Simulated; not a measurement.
# Ni2C2O6, a composed functional: a self-consistent calculation at fixed positions

Program: an electronic-structure code (development build), plane waves with its own PAW datasets. The cell matches entry 9000102 of the Crystallography Open Database, at 1.033 times its volume per atom.

## Input

Lengths are in Å, energies in eV and positions fractional. Keys for the starting density, mixing and convergence are left out.

```yaml
crystal:
  lattice:
    - [2.32397212, 1.34174196, 4.96151746]
    - [-2.32397212, 1.34174196, 4.96151746]
    - [0.0, -2.68349402, 4.96151746]
  atoms:
    - { symbol: Ni, position: [0.0, 0.0, 0.0] }
    - { symbol: Ni, position: [0.5, 0.5, 0.5] }
    - { symbol: C, position: [0.25, 0.25, 0.25] }
    - { symbol: C, position: [0.75, 0.75, 0.75] }
    - { symbol: O, position: [0.5297, 0.9703, 0.25] }
    - { symbol: O, position: [0.25, 0.5297, 0.9703] }
    - { symbol: O, position: [0.9703, 0.25, 0.5297] }
    - { symbol: O, position: [0.4703, 0.0297, 0.75] }
    - { symbol: O, position: [0.75, 0.4703, 0.0297] }
    - { symbol: O, position: [0.0297, 0.75, 0.4703] }
kpoints:
  mp_grid: { grid: [5, 5, 5], shift: [0.5, 0.5, 0.5] }
magnetization:
  spin_polarized: false
scf:
  occupations: { method: fermi_dirac }
  lower_state_search: "off"
hamiltonian:
  pseudopotentials: { kind: paw }
  xc:
    exchange: { pbe: { weight: 1.0, kappa: 0.964, mu: 0.167 } }
    correlation: pbe
basis:
  ecutwfc: 420
```

## Result

- Free energy: -15512.4464 eV per cell, -1551.2446 eV per atom (its zero depends on the PAW datasets)
- Energy extrapolated to zero smearing: -15512.2986 eV per cell
- Valence electrons: 80
- k-points at the start of the run: 19
- Spin: not polarised

Electrons near each atom are the smooth valence density's integral over a sphere (radii in Å: Ni 1.38, C 1.06, O 0.95). The spheres may overlap, only waves up to 11 Å⁻¹ are summed, and the values aren't ionic charges.

| Atom | Electrons |
|---|---|
| Ni 1 | 17.52 |
| Ni 2 | 17.52 |
| C 3 | 5.78 |
| C 4 | 5.78 |
| O 5 | 5.92 |
| O 6 | 5.92 |
| O 7 | 5.92 |
| O 8 | 5.92 |
| O 9 | 5.92 |
| O 10 | 5.92 |

Long-wave Fourier components of the smooth valence density, as its integral over the cell times exp(-iG·r), in electrons:

| h k l | d, Å | Re | Im |
|---|---|---|---|
| 0 1 1 | 3.541 | 18.1 | 0.00 |
| 1 1 0 | 3.541 | 18.1 | 0.00 |
| 1 0 1 | 3.541 | 18.1 | 0.00 |
| 1 2 1 | 2.732 | 34.5 | 0.00 |
| 2 1 1 | 2.732 | 34.5 | 0.00 |
| 1 1 2 | 2.732 | 34.5 | 0.00 |
| 2 2 2 | 2.481 | -1.70 | 0.00 |
| 1 -1 0 | 2.324 | 16.9 | 0.00 |
| 0 1 -1 | 2.324 | 16.9 | 0.00 |
| 1 0 -1 | 2.324 | 16.9 | 0.00 |
| 0 2 1 | 2.104 | 15.0 | 0.00 |
| 1 2 0 | 2.104 | -15.0 | 0.00 |
| 2 1 0 | 2.104 | 15.0 | 0.00 |
| 0 1 2 | 2.104 | -15.0 | 0.00 |

This state isn't known to be the ground state.
